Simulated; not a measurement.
# F6CrHg, PBE +U: a self-consistent calculation at fixed positions

Program: an electronic-structure code (development build), plane waves with its own PAW datasets. The cell is strained, with displaced atoms. It was generated, and needn't be a real material.

## Input

Lengths are in Å, energies in eV and positions fractional. Keys for the starting density, mixing and convergence are left out.

```yaml
crystal:
  lattice:
    - [5.140439, -0.054463, 0.018767]
    - [-2.617386, 4.457237, 0.026198]
    - [0.048846, -2.915236, 4.777578]
  atoms:
    - { symbol: F, position: [0.281349, 0.877571, 0.81527] }
    - { symbol: F, position: [0.935472, 0.151808, 0.78632] }
    - { symbol: F, position: [0.59134, 0.565788, 0.798865] }
    - { symbol: F, position: [0.787331, 0.200246, 0.198488] }
    - { symbol: F, position: [0.144489, 0.894682, 0.242961] }
    - { symbol: F, position: [0.396614, 0.4745, 0.228386] }
    - { symbol: Cr, position: [0.001647, 0.027599, 0.006357] }
    - { symbol: Hg, position: [0.517694, 0.022966, 0.505765] }
kpoints:
  mp_grid: { grid: [4, 5, 4], shift: [0.0, 0.5, 0.0] }
magnetization:
  spin_polarized: true
scf:
  occupations: { method: fermi_dirac }
hamiltonian:
  pseudopotentials: { kind: paw }
  xc: pbe
  hubbard:
    projectors: all-electron-ortho-atomic
    sites: [{ species: Cr, l: d, u_eff: 2.53 }]
basis:
  ecutwfc: 420
```

## Result

- Free energy: -22037.9829 eV per cell, -2754.7479 eV per atom (its zero depends on the PAW datasets)
- Energy extrapolated to zero smearing: -22037.9702 eV per cell
- Valence electrons: 76
- k-points at the start of the run: 42
- Spin: collinear
- Total spin moment of the cell: about 2.0 μB

Electrons near each atom are the smooth valence density's integral over a sphere (radii in Å: F 0.96, Cr 1.40, Hg 1.40). The spheres may overlap, only waves up to 11 Å⁻¹ are summed, and the values aren't ionic charges. The spin moments are the program's own, from other spheres that don't overlap.

| Atom | Electrons | Spin moment, μB |
|---|---|---|
| F 1 | 6.65 | -0.04 |
| F 2 | 6.73 | -0.01 |
| F 3 | 6.64 | -0.03 |
| F 4 | 6.69 | -0.02 |
| F 5 | 6.71 | -0.02 |
| F 6 | 6.68 | -0.02 |
| Cr 7 | 14.39 | 1.67 |
| Hg 8 | 18.42 | -0.03 |

Eigenvalues of the Hubbard occupation matrices (spin up; spin down):

- Cr 7 3d: 0.34 0.35 0.38 0.96 0.97; 0.12 0.13 0.17 0.27 0.27

Long-wave Fourier components of the smooth valence density, as its integral over the cell times exp(-iG·r), in electrons:

| h k l | d, Å | Re | Im |
|---|---|---|---|
| 0 0 1 | 4.801 | 4.30 | -0.47 |
| 1 -1 0 | 4.286 | -2.20 | 2.68 |
| 1 0 0 | 4.229 | -4.92 | -1.37 |
| 0 1 -1 | 4.214 | 0.53 | -1.83 |
| 1 -1 1 | 3.806 | 22.0 | 3.96 |
| 0 1 0 | 3.800 | 27.3 | -5.10 |
| 1 0 -1 | 3.734 | 26.5 | 0.38 |
| 1 -1 -1 | 2.810 | 21.2 | 1.57 |
| 1 0 1 | 2.808 | 17.2 | -2.60 |
| 0 1 -2 | 2.772 | 23.3 | -1.87 |
| 1 -2 1 | 2.584 | 0.82 | 2.29 |
| 2 -1 0 | 2.570 | 2.88 | 2.09 |
| 1 1 -1 | 2.537 | 10.7 | -2.80 |
| 0 1 1 | 2.433 | -5.03 | 0.98 |

This state isn't known to be the ground state.
